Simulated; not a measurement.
# Li2Be2B2O6, a composed functional: a self-consistent calculation at fixed positions

Program: an electronic-structure code (development build), plane waves with its own PAW datasets. The cell matches entry 4337785 of the Crystallography Open Database, at 1.033 times its volume per atom.

## Input

Lengths are in Å, energies in eV and positions fractional. Keys for the starting density, mixing and convergence are left out.

```yaml
crystal:
  lattice:
    - [4.676976, 0.0, 0.0]
    - [2.295408, 4.144432, 0.0]
    - [1.84043, 1.508178, 5.463266]
  atoms:
    - { symbol: Li, position: [0.7419, 0.1288, 0.1632] }
    - { symbol: Li, position: [0.2581, 0.8712, 0.8368] }
    - { symbol: Be, position: [0.3572, 0.7275, 0.3424] }
    - { symbol: Be, position: [0.6428, 0.2725, 0.6576] }
    - { symbol: B, position: [0.0705, 0.403, 0.2692] }
    - { symbol: B, position: [0.9295, 0.597, 0.7308] }
    - { symbol: O, position: [0.1246, 0.688, 0.20826] }
    - { symbol: O, position: [0.8754, 0.312, 0.79174] }
    - { symbol: O, position: [0.3294, 0.0983, 0.2598] }
    - { symbol: O, position: [0.6706, 0.9017, 0.7402] }
    - { symbol: O, position: [0.2565, 0.5768, 0.66029] }
    - { symbol: O, position: [0.7435, 0.4232, 0.33971] }
kpoints:
  mp_grid: { grid: [5, 5, 4], shift: [0.5, 0.5, 0.5] }
magnetization:
  spin_polarized: false
scf:
  occupations: { method: cold, width: 0.0311 }
  lower_state_search: "off"
hamiltonian:
  pseudopotentials: { kind: paw }
  xc: { exchange: r2scan, correlation: pbe }
basis:
  ecutwfc: 500
```

## Result

- Free energy: -4338.7023 eV per cell, -361.5585 eV per atom (its zero depends on the PAW datasets)
- Energy extrapolated to zero smearing: -4338.7023 eV per cell
- Valence electrons: 52
- k-points at the start of the run: 50
- Spin: not polarised

Electrons near each atom are the smooth valence density's integral over a sphere (radii in Å: Li 1.40, Be 1.31, B 1.15, O 0.95). The spheres may overlap, only waves up to 11 Å⁻¹ are summed, and the values aren't ionic charges.

| Atom | Electrons |
|---|---|
| Li 1 | 3.51 |
| Li 2 | 3.51 |
| Be 3 | 4.12 |
| Be 4 | 4.12 |
| B 5 | 5.11 |
| B 6 | 5.11 |
| O 7 | 5.98 |
| O 8 | 5.98 |
| O 9 | 6.00 |
| O 10 | 6.00 |
| O 11 | 5.99 |
| O 12 | 5.99 |

Long-wave Fourier components of the smooth valence density, as its integral over the cell times exp(-iG·r), in electrons:

| h k l | d, Å | Re | Im |
|---|---|---|---|
| 0 0 1 | 5.463 | -3.13 | 0.00 |
| 1 0 0 | 4.039 | 3.59 | 0.00 |
| 0 1 0 | 3.995 | -4.50 | 0.00 |
| 1 1 1 | 3.870 | -1.40 | 0.00 |
| 0 1 1 | 3.733 | 1.38 | 0.00 |
| 1 1 0 | 3.726 | 1.04 | 0.00 |
| 1 0 1 | 3.527 | -3.40 | 0.00 |
| 1 0 -1 | 3.026 | 7.10 | 0.00 |
| 0 1 -1 | 2.880 | 7.93 | 0.00 |
| 1 1 2 | 2.790 | 17.7 | 0.00 |
| 0 0 2 | 2.732 | -23.6 | 0.00 |
| 1 1 -1 | 2.632 | 0.89 | 0.00 |
| 0 1 2 | 2.600 | 4.81 | 0.00 |
| 1 0 2 | 2.451 | -7.66 | 0.00 |

This state isn't known to be the ground state.
